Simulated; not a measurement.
# Bi4Nd2Au2, PBEsol: a self-consistent calculation at fixed positions

Program: an electronic-structure code (development build), plane waves with its own PAW datasets. The cell is strained, with displaced atoms. It was generated, and needn't be a real material.

## Input

Lengths are in Å, energies in eV and positions fractional. Keys for the starting density, mixing and convergence are left out.

```yaml
crystal:
  lattice:
    - [4.747892, -0.078585, -0.023406]
    - [-0.078585, 4.741015, -0.049719]
    - [-0.050143, -0.106516, 9.724418]
  atoms:
    - { symbol: Bi, position: [0.233531, 0.250069, 0.830953] }
    - { symbol: Bi, position: [0.754059, 0.820033, 0.166241] }
    - { symbol: Nd, position: [0.718334, 0.726343, 0.74778] }
    - { symbol: Nd, position: [0.238259, 0.20477, 0.235819] }
    - { symbol: Bi, position: [0.748536, 0.226846, 0.503377] }
    - { symbol: Bi, position: [0.267693, 0.776418, 0.501941] }
    - { symbol: Au, position: [0.758251, 0.253008, 0.97276] }
    - { symbol: Au, position: [0.281759, 0.753612, 0.997744] }
kpoints:
  mp_grid: { grid: [4, 4, 2], shift: [0.0, 0.0, 0.5] }
magnetization:
  spin_polarized: false
scf:
  occupations: { method: gaussian, width: 0.0321 }
  lower_state_search: "off"
hamiltonian:
  pseudopotentials: { kind: paw }
  xc: pbesol
basis:
  ecutwfc: 420
```

## Result

- Free energy: -89453.6286 eV per cell, -11181.7036 eV per atom (its zero depends on the PAW datasets)
- Energy extrapolated to zero smearing: -89453.6071 eV per cell
- Valence electrons: 126
- k-points at the start of the run: 16
- Spin: not polarised

Electrons near each atom are the smooth valence density's integral over a sphere (radii in Å: Bi 1.40, Nd 1.40, Au 1.40). The spheres may overlap, only waves up to 11 Å⁻¹ are summed, and the values aren't ionic charges.

| Atom | Electrons |
|---|---|
| Bi 1 | 12.97 |
| Bi 2 | 12.96 |
| Nd 3 | 11.52 |
| Nd 4 | 11.53 |
| Bi 5 | 12.87 |
| Bi 6 | 12.87 |
| Au 7 | 17.93 |
| Au 8 | 17.90 |

Long-wave Fourier components of the smooth valence density, as its integral over the cell times exp(-iG·r), in electrons:

| h k l | d, Å | Re | Im |
|---|---|---|---|
| 0 0 1 | 9.722 | 22.7 | 3.97 |
| 0 0 2 | 4.861 | 21.6 | 2.63 |
| 1 0 0 | 4.746 | -3.41 | 0.27 |
| 0 1 0 | 4.738 | 9.71 | -0.79 |
| 0 1 -1 | 4.296 | -2.81 | 6.94 |
| 1 0 -1 | 4.283 | 2.05 | 0.99 |
| 1 0 1 | 4.247 | -2.28 | -2.50 |
| 0 1 1 | 4.223 | 1.42 | -8.87 |
| 0 1 -2 | 3.430 | -17.6 | 4.96 |
| 1 0 -2 | 3.414 | -13.0 | -0.91 |
| 1 -1 0 | 3.410 | -11.6 | 6.76 |
| 1 0 2 | 3.378 | 7.63 | 0.51 |
| 0 1 2 | 3.357 | 17.1 | -2.71 |
| 1 1 0 | 3.299 | 12.0 | -6.87 |

This state isn't known to be the ground state.
